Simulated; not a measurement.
# Cl2Tm2O2, PBE: a self-consistent calculation at fixed positions

Program: an electronic-structure code (development build), plane waves with its own PAW datasets. The cell is a known structure type with other elements put in, then strained and with its atoms displaced. It was generated, and needn't be a real material.

## Input

Lengths are in Å, energies in eV and positions fractional. Keys for the starting density, mixing and convergence are left out.

```yaml
crystal:
  lattice:
    - [3.661003, -0.04291, -0.042512]
    - [-0.04291, 3.655579, -0.013504]
    - [-0.100247, -0.031843, 8.706887]
  atoms:
    - { symbol: Cl, position: [0.965031, 0.503358, 0.668433] }
    - { symbol: Cl, position: [0.509712, 0.987944, 0.317059] }
    - { symbol: Tm, position: [0.981434, 0.501382, 0.125546], spin: 2, spin_axis: [1.0, 0.0, 0.0] }
    - { symbol: Tm, position: [0.517179, 0.021413, 0.882188], spin: 2, spin_axis: [-0.5, 0.86602, 0.0] }
    - { symbol: O, position: [0.00984, 0.010387, 0.994053] }
    - { symbol: O, position: [0.503761, 0.489946, 0.012482] }
kpoints:
  mp_grid: { grid: [5, 5, 2], shift: [0.5, 0.5, 0.0] }
magnetization:
  noncollinear: true
  spin_orbit: false
scf:
  occupations: { method: gaussian, width: 0.0758 }
hamiltonian:
  pseudopotentials: { kind: paw }
  xc: pbe
total_charge: -2
basis:
  ecutwfc: 420
```

## Result

- Free energy: -29107.5623 eV per cell, -4851.2604 eV per atom (its zero depends on the PAW datasets)
- Energy extrapolated to zero smearing: -29107.5464 eV per cell
- Valence electrons: 74
- k-points at the start of the run: 26
- Spin: spinor wavefunctions
- Total spin moment of the cell: about (1.1, 1.9, 0.0) μB

Electrons near each atom are the smooth valence density's integral over a sphere (radii in Å: Cl 1.28, Tm 1.40, O 0.95). The spheres may overlap, only waves up to 11 Å⁻¹ are summed, and the values aren't ionic charges. The spin moments are the program's own, under a smooth weight round each atom that overlaps its neighbours', so an atom can show some of a neighbour's spin and they needn't add up to the total.

| Atom | Electrons | Spin moment (x, y, z), μB |
|---|---|---|
| Cl 1 | 6.31 | 0.00, 0.00, 0.00 |
| Cl 2 | 6.34 | 0.00, 0.00, 0.00 |
| Tm 3 | 21.69 | 0.54, 0.92, 0.00 |
| Tm 4 | 21.70 | 0.55, 0.93, 0.00 |
| O 5 | 5.94 | 0.04, 0.07, 0.00 |
| O 6 | 5.95 | 0.04, 0.07, 0.00 |

Long-wave Fourier components of the smooth valence density, as its integral over the cell times exp(-iG·r), in electrons:

| h k l | d, Å | Re | Im |
|---|---|---|---|
| 0 0 1 | 8.705 | 37.3 | -1.27 |
| 0 0 2 | 4.353 | 6.26 | -1.08 |
| 1 0 0 | 3.659 | -0.12 | 5.01 |
| 0 1 0 | 3.655 | -0.17 | -2.40 |
| 1 0 -1 | 3.402 | -0.48 | 17.5 |
| 0 1 -1 | 3.379 | -1.03 | -18.9 |
| 0 1 1 | 3.361 | 2.64 | 14.2 |
| 1 0 1 | 3.346 | -1.23 | -13.4 |
| 0 0 3 | 2.902 | -5.36 | 1.89 |
| 1 0 -2 | 2.834 | -1.57 | 34.2 |
| 0 1 -2 | 2.810 | -0.97 | -37.6 |
| 0 1 2 | 2.788 | 3.08 | 35.5 |
| 1 0 2 | 2.769 | -0.33 | -34.6 |
| 1 -1 0 | 2.617 | -26.4 | -2.84 |

This state isn't known to be the ground state. An open f shell has many self-consistent states, and a run often ends in a higher one.
